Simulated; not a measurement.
# O3VCu, PBE: a self-consistent calculation at fixed positions

Program: an electronic-structure code (development build), plane waves with its own PAW datasets. The cell is strained, with displaced atoms. It was generated, and needn't be a real material.

## Input

Lengths are in Å, energies in eV and positions fractional. Keys for the starting density, mixing and convergence are left out.

```yaml
crystal:
  lattice:
    - [4.770895, -0.121599, 0.020247]
    - [2.162651, 4.888586, -0.023525]
    - [-2.323618, 1.199596, 4.133696]
  atoms:
    - { symbol: O, position: [0.327825, 0.216221, 0.979699] }
    - { symbol: V, position: [0.244861, 0.952988, 0.859335] }
    - { symbol: O, position: [0.024712, 0.752172, 0.547873] }
    - { symbol: O, position: [0.257733, 0.775576, 0.206471] }
    - { symbol: Cu, position: [0.209665, 0.435327, 0.341184] }
kpoints:
  mp_grid: { grid: [5, 4, 4], shift: [0.5, 0.0, 0.5] }
magnetization:
  spin_polarized: false
scf:
  occupations: { method: fermi_dirac }
  lower_state_search: "off"
hamiltonian:
  pseudopotentials: { kind: paw }
  xc: pbe
basis:
  ecutwfc: 420
```

## Result

- Free energy: -11235.2067 eV per cell, -2247.0413 eV per atom (its zero depends on the PAW datasets)
- Energy extrapolated to zero smearing: -11235.1715 eV per cell
- Valence electrons: 50
- k-points at the start of the run: 40
- Spin: not polarised

Electrons near each atom are the smooth valence density's integral over a sphere (radii in Å: O 0.95, V 1.40, Cu 1.40). The spheres may overlap, only waves up to 11 Å⁻¹ are summed, and the values aren't ionic charges.

| Atom | Electrons |
|---|---|
| O 1 | 5.64 |
| V 2 | 13.00 |
| O 3 | 5.45 |
| O 4 | 5.49 |
| Cu 5 | 18.09 |

Long-wave Fourier components of the smooth valence density, as the integral over the cell of the density times exp(-iG·r), in electrons:

| h k l | d, Å | Re | Im |
|---|---|---|---|
| 0 1 0 | 4.774 | -3.43 | 1.99 |
| 0 0 1 | 4.151 | -1.01 | -8.93 |
| 1 0 -1 | 4.038 | 0.40 | -1.29 |
| 1 1 0 | 3.926 | -5.73 | 9.08 |
| 1 0 0 | 3.746 | 6.68 | -34.8 |
| 0 1 1 | 3.633 | 11.1 | 14.8 |
| 1 1 -1 | 3.512 | -11.3 | -20.7 |
| 0 1 -1 | 2.794 | 15.9 | -18.6 |
| 1 -1 -1 | 2.781 | -18.5 | -12.1 |
| 1 2 0 | 2.615 | 14.0 | -4.02 |
| 1 1 1 | 2.464 | 14.4 | -7.88 |
| 1 -1 0 | 2.459 | -1.23 | -0.58 |
| 1 0 -2 | 2.444 | -16.9 | 5.28 |
| 0 2 0 | 2.387 | 4.24 | 13.0 |

This state isn't known to be the ground state.
